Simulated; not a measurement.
# Ba2LaNbO6, PBEsol with spin-orbit coupling: a self-consistent calculation at fixed positions

Program: an electronic-structure code (development build), plane waves with its own PAW datasets. The cell matches entry 7036923 of the Crystallography Open Database, at 0.987 times its volume per atom.

## Input

Lengths are in Å, energies in eV and positions fractional. Keys for the starting density, mixing and convergence are left out.

```yaml
crystal:
  lattice:
    - [1.73831, 3.015833, 4.8948]
    - [1.73831, -3.015833, 4.8948]
    - [3.476779, 0.0, -4.8948]
  atoms:
    - { symbol: Ba, position: [0.2524, 0.2524, 0.7546] }
    - { symbol: Ba, position: [0.7476, 0.7476, 0.2454] }
    - { symbol: La, position: [0.0, 0.0, 0.0] }
    - { symbol: Nb, position: [0.5, 0.5, 0.5] }
    - { symbol: O, position: [0.281, 0.281, 0.356] }
    - { symbol: O, position: [0.719, 0.719, 0.644] }
    - { symbol: O, position: [0.274, 0.758, 0.7323] }
    - { symbol: O, position: [0.242, 0.726, 0.2677] }
    - { symbol: O, position: [0.726, 0.242, 0.2677] }
    - { symbol: O, position: [0.758, 0.274, 0.7323] }
kpoints:
  mp_grid: { grid: [4, 4, 4], shift: [0.0, 0.0, 0.0] }
magnetization:
  noncollinear: true
  spin_orbit: true
scf:
  occupations: { method: fermi_dirac }
hamiltonian:
  pseudopotentials: { kind: paw_fr }
  xc: pbesol
basis:
  ecutwfc: 420
```

## Result

- Free energy: -25777.3145 eV per cell, -2577.7315 eV per atom (its zero depends on the PAW datasets)
- Energy extrapolated to zero smearing: -25777.3145 eV per cell
- Valence electrons: 80
- k-points at the start of the run: 24
- Spin: spinor wavefunctions, with every site's spin moment under 0.01 μB

Electrons near each atom are the smooth valence density's integral over a sphere (radii in Å: Ba 1.40, La 1.40, Nb 1.40, O 0.95). The spheres may overlap, only waves up to 11 Å⁻¹ are summed, and the values aren't ionic charges.

| Atom | Electrons |
|---|---|
| Ba 1 | 7.37 |
| Ba 2 | 7.37 |
| La 3 | 8.48 |
| Nb 4 | 12.49 |
| O 5 | 5.73 |
| O 6 | 5.73 |
| O 7 | 5.72 |
| O 8 | 5.72 |
| O 9 | 5.72 |
| O 10 | 5.72 |

Long-wave Fourier components of the smooth valence density, as its integral over the cell times exp(-iG·r), in electrons:

| h k l | d, Å | Re | Im |
|---|---|---|---|
| 0 1 0 | 4.920 | -5.85 | 0.00 |
| 1 0 0 | 4.920 | -5.85 | 0.00 |
| 0 0 1 | 4.914 | -11.4 | 0.00 |
| 1 1 -1 | 4.895 | -6.18 | 0.00 |
| 1 0 -1 | 4.255 | 13.9 | 0.00 |
| 0 1 -1 | 4.255 | 13.9 | 0.00 |
| 1 1 0 | 4.252 | 15.2 | 0.00 |
| 1 -1 0 | 3.016 | 8.70 | 0.00 |
| 0 1 1 | 3.012 | 11.8 | 0.00 |
| 1 0 1 | 3.012 | 11.8 | 0.00 |
| 1 2 -1 | 3.003 | 8.93 | 0.00 |
| 2 1 -1 | 3.003 | 8.93 | 0.00 |
| 1 1 -2 | 3.002 | 6.32 | 0.00 |
| 1 -1 1 | 2.570 | -5.55 | 0.00 |

This state isn't known to be the ground state.
